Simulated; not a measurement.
# Se4In4Br4, PBE with spin-orbit coupling: a self-consistent calculation at fixed positions

Program: an electronic-structure code (development build), plane waves with its own PAW datasets. The cell is a known structure type with other elements put in, then strained and with its atoms displaced. It was generated, and needn't be a real material.

## Input

Lengths are in Å, energies in eV and positions fractional. Keys for the starting density, mixing and convergence are left out.

```yaml
crystal:
  lattice:
    - [7.169965, -0.003465, 0.068101]
    - [-0.003572, 7.330451, -0.014243]
    - [3.466604, -0.015539, 7.402955]
  atoms:
    - { symbol: Se, position: [0.763787, 0.137532, 0.447212] }
    - { symbol: Se, position: [0.736991, 0.636309, 0.045177] }
    - { symbol: Se, position: [0.234067, 0.876845, 0.557538] }
    - { symbol: Se, position: [0.277854, 0.355473, 0.957714] }
    - { symbol: In, position: [0.869285, 0.287424, 0.100766] }
    - { symbol: In, position: [0.65074, 0.803507, 0.368583] }
    - { symbol: In, position: [0.158825, 0.701995, 0.847252] }
    - { symbol: In, position: [0.360796, 0.226041, 0.61215] }
    - { symbol: Br, position: [0.757761, 0.094866, 0.907458] }
    - { symbol: Br, position: [0.738306, 0.604036, 0.565985] }
    - { symbol: Br, position: [0.231218, 0.877024, 0.103237] }
    - { symbol: Br, position: [0.263513, 0.392559, 0.414189] }
kpoints:
  mp_grid: { grid: [3, 3, 3], shift: [0.5, 0.5, 0.0] }
magnetization:
  noncollinear: true
  spin_orbit: true
scf:
  occupations: { method: methfessel_paxton, width: 0.2918 }
hamiltonian:
  pseudopotentials: { kind: paw_fr }
  xc: pbe
basis:
  ecutwfc: 420
```

## Result

- Free energy: -55417.3109 eV per cell, -4618.1092 eV per atom (its zero depends on the PAW datasets)
- Energy extrapolated to zero smearing: -55417.3109 eV per cell
- Valence electrons: 144
- k-points at the start of the run: 14
- Spin: spinor wavefunctions, with every site's spin moment under 0.01 μB

Electrons near each atom are the smooth valence density's integral over a sphere (radii in Å: Se 1.40, In 1.40, Br 1.40). The spheres may overlap, only waves up to 11 Å⁻¹ are summed, and the values aren't ionic charges.

| Atom | Electrons |
|---|---|
| Se 1 | 14.89 |
| Se 2 | 14.86 |
| Se 3 | 14.94 |
| Se 4 | 14.83 |
| In 5 | 11.35 |
| In 6 | 11.40 |
| In 7 | 11.32 |
| In 8 | 11.45 |
| Br 9 | 6.08 |
| Br 10 | 6.10 |
| Br 11 | 6.03 |
| Br 12 | 6.14 |

Long-wave Fourier components of the smooth valence density, as its integral over the cell times exp(-iG·r), in electrons:

| h k l | d, Å | Re | Im |
|---|---|---|---|
| 0 0 1 | 7.370 | -0.84 | 0.73 |
| 0 1 0 | 7.330 | 0.68 | -1.34 |
| 1 0 0 | 6.464 | -0.97 | -0.47 |
| 1 0 1 | 6.431 | 45.2 | 1.56 |
| 0 1 -1 | 5.207 | -27.6 | 0.68 |
| 0 1 1 | 5.187 | -28.4 | -1.66 |
| 1 1 0 | 4.850 | -1.97 | 2.06 |
| 1 -1 0 | 4.847 | 0.00 | 0.48 |
| 1 -1 1 | 4.840 | 24.3 | 0.05 |
| 1 1 1 | 4.828 | -22.9 | 1.27 |
| 1 0 -1 | 4.065 | -15.1 | 1.02 |
| 1 0 2 | 4.041 | -6.38 | 2.77 |
| 0 0 2 | 3.685 | 47.3 | -0.62 |
| 0 2 0 | 3.665 | -33.1 | 1.99 |

This state isn't known to be the ground state.
